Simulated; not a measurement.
# O2K, a composed functional: a self-consistent calculation at fixed positions

Program: an electronic-structure code (development build), plane waves with its own PAW datasets. The cell is a known structure type with other elements put in, then strained and with its atoms displaced. It was generated, and needn't be a real material.

## Input

Lengths are in Å, energies in eV and positions fractional. Keys for the starting density, mixing and convergence are left out.

```yaml
crystal:
  lattice:
    - [-0.062284, 2.837822, 2.713526]
    - [2.811712, -0.01914, 2.670383]
    - [2.799092, 2.78206, -0.006521]
  atoms:
    - { symbol: O, position: [0.248726, 0.265915, 0.24947] }
    - { symbol: O, position: [0.757316, 0.750278, 0.740528] }
    - { symbol: K, position: [0.00117, 0.005935, 0.008735] }
kpoints:
  mp_grid: { grid: [6, 6, 6], shift: [0.5, 0.0, 0.5] }
magnetization:
  spin_polarized: false
scf:
  occupations: { method: gaussian, width: 0.251 }
  lower_state_search: "off"
hamiltonian:
  pseudopotentials: { kind: paw }
  xc: { exchange: r2scan, correlation: pbesol }
basis:
  ecutwfc: 500
```

## Result

- Free energy: -2676.9278 eV per cell, -892.3093 eV per atom (its zero depends on the PAW datasets)
- Energy extrapolated to zero smearing: -2676.8242 eV per cell
- Valence electrons: 21
- k-points at the start of the run: 108
- Spin: not polarised

Electrons near each atom are the smooth valence density's integral over a sphere (radii in Å: O 0.95, K 1.40). The spheres may overlap, only waves up to 11 Å⁻¹ are summed, and the values aren't ionic charges.

| Atom | Electrons |
|---|---|
| O 1 | 5.27 |
| O 2 | 5.27 |
| K 3 | 8.15 |

Long-wave Fourier components of the smooth valence density, as the integral over the cell of the density times exp(-iG·r), in electrons:

| h k l | d, Å | Re | Im |
|---|---|---|---|
| 1 0 0 | 3.273 | 5.74 | -0.05 |
| 0 1 0 | 3.205 | 4.95 | -0.18 |
| 0 0 1 | 3.189 | 5.11 | -0.30 |
| 1 1 1 | 3.179 | 5.79 | -0.55 |
| 0 1 1 | 2.836 | -3.47 | -0.28 |
| 1 0 1 | 2.819 | -3.48 | -0.40 |
| 1 1 0 | 2.695 | -3.46 | 0.36 |
| 1 -1 0 | 2.026 | 8.85 | 0.28 |
| 1 1 2 | 1.973 | 8.47 | -0.48 |
| 1 0 -1 | 1.971 | 8.55 | -0.15 |
| 2 1 1 | 1.960 | 8.45 | -0.62 |
| 1 2 1 | 1.936 | 8.24 | -0.87 |
| 0 1 -1 | 1.935 | 8.31 | -0.41 |
| 1 -1 -1 | 1.724 | 1.64 | 0.18 |

This state isn't known to be the ground state.
